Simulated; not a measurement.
# La4Pb2Zn10, PBE: a self-consistent calculation at fixed positions

Program: an electronic-structure code (development build), plane waves with its own PAW datasets. The cell is strained, with displaced atoms. It was generated, and needn't be a real material.

## Input

Lengths are in Å, energies in eV and positions fractional. Keys for the starting density, mixing and convergence are left out.

```yaml
crystal:
  lattice:
    - [4.341494, 0.092878, -0.155941]
    - [1.999087, -8.304954, 0.252435]
    - [0.314008, 0.359976, -8.997337]
  atoms:
    - { symbol: La, position: [0.807897, 0.411291, 0.758764] }
    - { symbol: La, position: [0.1966, 0.585633, 0.249316] }
    - { symbol: La, position: [0.998439, 0.993219, 0.002839] }
    - { symbol: La, position: [0.001413, 0.999659, 0.499746] }
    - { symbol: Pb, position: [0.443394, 0.110052, 0.753985] }
    - { symbol: Pb, position: [0.549412, 0.891041, 0.243252] }
    - { symbol: Zn, position: [0.175872, 0.628889, 0.891937] }
    - { symbol: Zn, position: [0.829466, 0.378848, 0.392241] }
    - { symbol: Zn, position: [0.812078, 0.372487, 0.10744] }
    - { symbol: Zn, position: [0.19246, 0.633864, 0.604433] }
    - { symbol: Zn, position: [0.340734, 0.317945, 0.987235] }
    - { symbol: Zn, position: [0.653818, 0.687931, 0.497794] }
    - { symbol: Zn, position: [0.674029, 0.680566, 0.016966] }
    - { symbol: Zn, position: [0.334429, 0.31556, 0.507437] }
    - { symbol: Zn, position: [0.619157, 0.781642, 0.748537] }
    - { symbol: Zn, position: [0.387828, 0.201787, 0.250526] }
kpoints:
  mp_grid: { grid: [4, 2, 2], shift: [0.0, 0.5, 0.0] }
magnetization:
  spin_polarized: false
scf:
  occupations: { method: fermi_dirac }
  lower_state_search: "off"
hamiltonian:
  pseudopotentials: { kind: paw }
  xc: pbe
basis:
  ecutwfc: 420
```

## Result

- Free energy: -82008.1375 eV per cell, -5125.5086 eV per atom (its zero depends on the PAW datasets)
- Energy extrapolated to zero smearing: -82008.0083 eV per cell
- Valence electrons: 192
- k-points at the start of the run: 8
- Spin: not polarised

Electrons near each atom are the smooth valence density's integral over a sphere (radii in Å: La 1.40, Pb 1.40, Zn 1.40). The spheres may overlap, only waves up to 11 Å⁻¹ are summed, and the values aren't ionic charges.

| Atom | Electrons |
|---|---|
| La 1 | 8.31 |
| La 2 | 8.31 |
| La 3 | 8.23 |
| La 4 | 8.23 |
| Pb 5 | 12.31 |
| Pb 6 | 12.38 |
| Zn 7 | 11.47 |
| Zn 8 | 11.44 |
| Zn 9 | 11.47 |
| Zn 10 | 11.46 |
| Zn 11 | 11.53 |
| Zn 12 | 11.53 |
| Zn 13 | 11.56 |
| Zn 14 | 11.44 |
| Zn 15 | 11.36 |
| Zn 16 | 11.34 |

Long-wave Fourier components of the smooth valence density, as its integral over the cell times exp(-iG·r), in electrons:

| h k l | d, Å | Re | Im |
|---|---|---|---|
| 0 0 1 | 8.960 | 1.07 | -0.28 |
| 0 1 0 | 8.327 | -21.9 | 1.24 |
| 0 1 -1 | 6.349 | 13.9 | 0.15 |
| 0 1 1 | 5.877 | -14.6 | -1.23 |
| 0 0 2 | 4.480 | 8.15 | -1.08 |
| 1 0 0 | 4.231 | -20.7 | -0.35 |
| 0 2 0 | 4.163 | -23.0 | -0.91 |
| 1 1 0 | 4.154 | -28.0 | -0.92 |
| 0 1 -2 | 4.079 | -22.6 | 1.63 |
| 1 0 1 | 3.960 | 6.50 | 1.98 |
| 0 2 -1 | 3.892 | -20.0 | 3.12 |
| 1 1 1 | 3.837 | -9.14 | 2.25 |
| 0 1 2 | 3.824 | -15.9 | -0.51 |
| 1 0 -1 | 3.704 | -6.17 | 1.97 |

This state isn't known to be the ground state.
